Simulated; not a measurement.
# Cs2H4Ca, Hartree-Fock: a self-consistent calculation at fixed positions

Program: an electronic-structure code (development build), plane waves with its own PAW datasets. The cell is a known structure type with other elements put in, at an estimated volume. It was generated, and needn't be a real material.

## Input

Lengths are in Å, energies in eV and positions fractional. Keys for the starting density, mixing and convergence are left out.

```yaml
crystal:
  lattice:
    - [0.0, 4.400262, 0.0]
    - [4.400262, 0.0, 0.0]
    - [2.200131, 2.200131, -7.5111]
  atoms:
    - { symbol: Cs, position: [0.358, 0.358, 0.284] }
    - { symbol: Cs, position: [0.642, 0.642, 0.716] }
    - { symbol: H, position: [0.5, 0.0, 0.0] }
    - { symbol: H, position: [0.0, 0.5, 0.0] }
    - { symbol: Ca, position: [0.0, 0.0, 0.0] }
    - { symbol: H, position: [0.137, 0.137, 0.726] }
    - { symbol: H, position: [0.863, 0.863, 0.274] }
kpoints:
  mp_grid: { grid: [3, 3, 1], shift: [0, 0, 0] }
magnetization:
  spin_polarized: false
scf:
  occupations: { method: fermi_dirac, width: 0.0131 }
hamiltonian:
  pseudopotentials: { kind: paw }
  xc: hf
basis:
  ecutwfc: 420
```

## Result

The hybrid ran on the mesh above. Its free energy and density were then corrected to a 4×4×3 mesh, by adding the change that a PBE run showed between the two meshes.

- Free energy: -13074.9390 eV per cell, -1867.8484 eV per atom (its zero depends on the PAW datasets)
- Valence electrons: 32
- k-points at the start of the run: 4
- Spin: not polarised

Electrons near each atom are the smooth valence density's integral over a sphere (radii in Å: Cs 1.40, H 0.66, Ca 1.40). The spheres may overlap, only waves up to 11 Å⁻¹ are summed, and the values aren't ionic charges.

| Atom | Electrons |
|---|---|
| Cs 1 | 6.69 |
| Cs 2 | 6.69 |
| H 3 | 0.70 |
| H 4 | 0.70 |
| Ca 5 | 8.49 |
| H 6 | 0.68 |
| H 7 | 0.68 |

Long-wave Fourier components of the smooth valence density, as its integral over the cell times exp(-iG·r), in electrons:

| h k l | d, Å | Re | Im |
|---|---|---|---|
| 0 0 1 | 7.511 | 7.51 | 0.00 |
| 0 1 0 | 4.223 | 2.23 | 0.00 |
| 0 1 1 | 4.223 | 2.23 | 0.00 |
| 1 0 0 | 4.223 | 2.23 | 0.00 |
| 1 0 1 | 4.223 | 2.23 | 0.00 |
| 0 0 2 | 3.756 | -1.30 | 0.00 |
| 0 1 -1 | 3.305 | 10.7 | 0.00 |
| 1 0 -1 | 3.305 | 10.7 | 0.00 |
| 0 1 2 | 3.305 | 10.7 | 0.00 |
| 1 0 2 | 3.305 | 10.7 | 0.00 |
| 1 1 1 | 3.111 | 12.2 | 0.00 |
| 1 -1 0 | 3.111 | 12.2 | 0.00 |
| 1 1 0 | 2.875 | 2.17 | 0.00 |
| 1 1 2 | 2.875 | 2.18 | 0.00 |

This state isn't known to be the ground state.
